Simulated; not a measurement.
# S4K2Cr2Ge, PBE +U: a self-consistent calculation at fixed positions

Program: an electronic-structure code (development build), plane waves with its own PAW datasets. The cell is a crystal's, with a point defect. It was generated, and needn't be a real material.

## Input

Lengths are in Å, energies in eV and positions fractional. Keys for the starting density, mixing and convergence are left out.

```yaml
crystal:
  lattice:
    - [5.459802, 3.057601, -0.008717]
    - [-1.938692, 3.263296, 0.063201]
    - [-0.010723, -2.039446, 7.173074]
  symmetry: { detect: false, time_reversal: true }
  atoms:
    - { symbol: S, position: [0.126358, 0.402905, 0.852707] }
    - { symbol: S, position: [0.622147, 0.92988, 0.813951] }
    - { symbol: S, position: [0.345741, 0.104453, 0.174702] }
    - { symbol: S, position: [0.847312, 0.593874, 0.154751] }
    - { symbol: K, position: [0.257658, 0.752284, 0.484008] }
    - { symbol: K, position: [0.738785, 0.236409, 0.495259] }
    - { symbol: Cr, position: [0.993955, 0.014719, 0.004062], spin: 3.0 }
    - { symbol: Cr, position: [0.505852, 0.504722, 0.995586], spin: -3.0 }
    - { symbol: Ge, position: [0.783227, 0.332048, 0.905795] }
kpoints:
  mp_grid: { grid: [3, 5, 3], shift: [0.0, 0.0, 0.0] }
magnetization:
  spin_polarized: true
scf:
  occupations: { method: cold, width: 0.011 }
  lower_state_search: standard
hamiltonian:
  pseudopotentials: { kind: paw }
  xc: pbe
  hubbard:
    projectors: all-electron-ortho-atomic
    sites: [{ species: Cr, l: d, u_eff: 2.6 }]
total_charge: -1
basis:
  ecutwfc: 420
```

## Result

- Free energy: -17714.4897 eV per cell, -1968.2766 eV per atom (its zero depends on the PAW datasets)
- Energy extrapolated to zero smearing: -17714.4897 eV per cell
- Valence electrons: 85
- k-points at the start of the run: 23
- Spin: collinear
- Total spin moment of the cell: about -0.7 μB

Electrons near each atom are the smooth valence density's integral over a sphere (radii in Å: S 1.32, K 1.40, Cr 1.40, Ge 1.40). The spheres may overlap, only waves up to 11 Å⁻¹ are summed, and the values aren't ionic charges. The spin moments are the program's own, from other spheres that don't overlap.

| Atom | Electrons | Spin moment, μB |
|---|---|---|
| S 1 | 5.65 | -0.01 |
| S 2 | 6.30 | 0.00 |
| S 3 | 5.48 | -0.01 |
| S 4 | 6.09 | 0.00 |
| K 5 | 7.92 | 0.01 |
| K 6 | 7.93 | 0.00 |
| Cr 7 | 14.27 | 2.23 |
| Cr 8 | 14.01 | -2.80 |
| Ge 9 | 15.90 | -0.01 |

Long-wave Fourier components of the smooth valence density, as its integral over the cell times exp(-iG·r), in electrons:

| h k l | d, Å | Re | Im |
|---|---|---|---|
| 0 0 1 | 7.200 | 31.6 | 6.15 |
| 1 0 0 | 6.189 | 1.62 | 13.0 |
| 1 0 -1 | 5.072 | 11.6 | 9.72 |
| 1 0 1 | 4.389 | -3.74 | 10.5 |
| 0 1 0 | 3.699 | -4.58 | -10.9 |
| 0 1 -1 | 3.638 | -11.4 | -5.90 |
| 0 0 2 | 3.600 | 29.4 | 11.2 |
| 1 0 -2 | 3.329 | 9.21 | 3.35 |
| 1 -1 0 | 3.258 | -2.15 | -1.89 |
| 1 1 -1 | 3.160 | 9.06 | -11.0 |
| 1 -1 1 | 3.113 | 13.4 | -7.70 |
| 1 1 0 | 3.098 | 26.2 | -7.78 |
| 2 0 0 | 3.095 | -1.99 | 3.39 |
| 0 1 1 | 3.026 | -0.17 | -10.8 |

This state isn't known to be the ground state.
